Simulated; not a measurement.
# TiSe2Li, a composed functional: a self-consistent calculation at fixed positions

Program: an electronic-structure code (development build), plane waves with its own PAW datasets. The cell is a known structure type with other elements put in, then strained and with its atoms displaced. It was generated, and needn't be a real material.

## Input

Lengths are in Å, energies in eV and positions fractional. Keys for the starting density, mixing and convergence are left out.

```yaml
crystal:
  lattice:
    - [3.574148, -0.010297, -0.0139]
    - [-1.795991, 3.198418, 0.018652]
    - [-0.023245, 0.022595, 6.016156]
  atoms:
    - { symbol: Ti, position: [0.972075, 0.038811, 0.984845], spin: 1.0 }
    - { symbol: Se, position: [0.332758, 0.67148, 0.243072] }
    - { symbol: Se, position: [0.653845, 0.293113, 0.773533] }
    - { symbol: Li, position: [0.96395, 0.980094, 0.494329] }
kpoints:
  mp_grid: { grid: [4, 3, 2], shift: [0, 0, 0] }
magnetization:
  spin_polarized: true
scf:
  occupations: { method: fermi_dirac }
hamiltonian:
  pseudopotentials: { kind: paw }
  xc:
    exchange: pbe
    correlation: pbe
    exx: { coeff: 0.144, omega: 0.157 }
basis:
  ecutwfc: 420
```

## Result

The hybrid ran on the mesh above. Its free energy and density were then corrected to a 6×6×3 mesh, by adding the change that a PBE run showed between the two meshes.

- Free energy: -13648.1684 eV per cell, -3412.0421 eV per atom (its zero depends on the PAW datasets)
- Valence electrons: 47
- k-points at the start of the run: 14
- Spin: collinear
- Total spin moment of the cell: about 1.0 μB

Electrons near each atom are the smooth valence density's integral over a sphere (radii in Å: Ti 1.40, Se 1.40, Li 1.40). The spheres may overlap, only waves up to 11 Å⁻¹ are summed, and the values aren't ionic charges. The spin moments are the program's own, from other spheres that don't overlap.

| Atom | Electrons | Spin moment, μB |
|---|---|---|
| Ti 1 | 11.22 | 0.66 |
| Se 2 | 15.22 | -0.03 |
| Se 3 | 15.41 | -0.02 |
| Li 4 | 2.90 | 0.01 |

Long-wave Fourier components of the smooth valence density, as the integral over the cell of the density times exp(-iG·r), in electrons:

| h k l | d, Å | Re | Im |
|---|---|---|---|
| 0 0 1 | 6.016 | 10.5 | 0.71 |
| 0 1 0 | 3.193 | 0.91 | -2.58 |
| 1 -1 0 | 3.126 | -4.39 | 4.23 |
| 1 0 0 | 3.111 | -2.71 | 1.25 |
| 0 0 2 | 3.008 | -12.4 | 3.77 |
| 0 1 1 | 2.829 | 23.7 | -0.24 |
| 0 1 -1 | 2.812 | -15.1 | -5.79 |
| 1 -1 -1 | 2.786 | -13.2 | 2.43 |
| 1 0 -1 | 2.767 | 21.3 | 1.75 |
| 1 -1 1 | 2.762 | 19.5 | 1.24 |
| 1 0 1 | 2.760 | -13.6 | 1.58 |
| 0 1 2 | 2.198 | 16.2 | 0.15 |
| 0 1 -2 | 2.182 | 9.43 | -1.51 |
| 1 -1 -2 | 2.179 | 13.8 | 1.58 |

This state isn't known to be the ground state. The atoms' spin moments are those before the correction to the finer mesh.
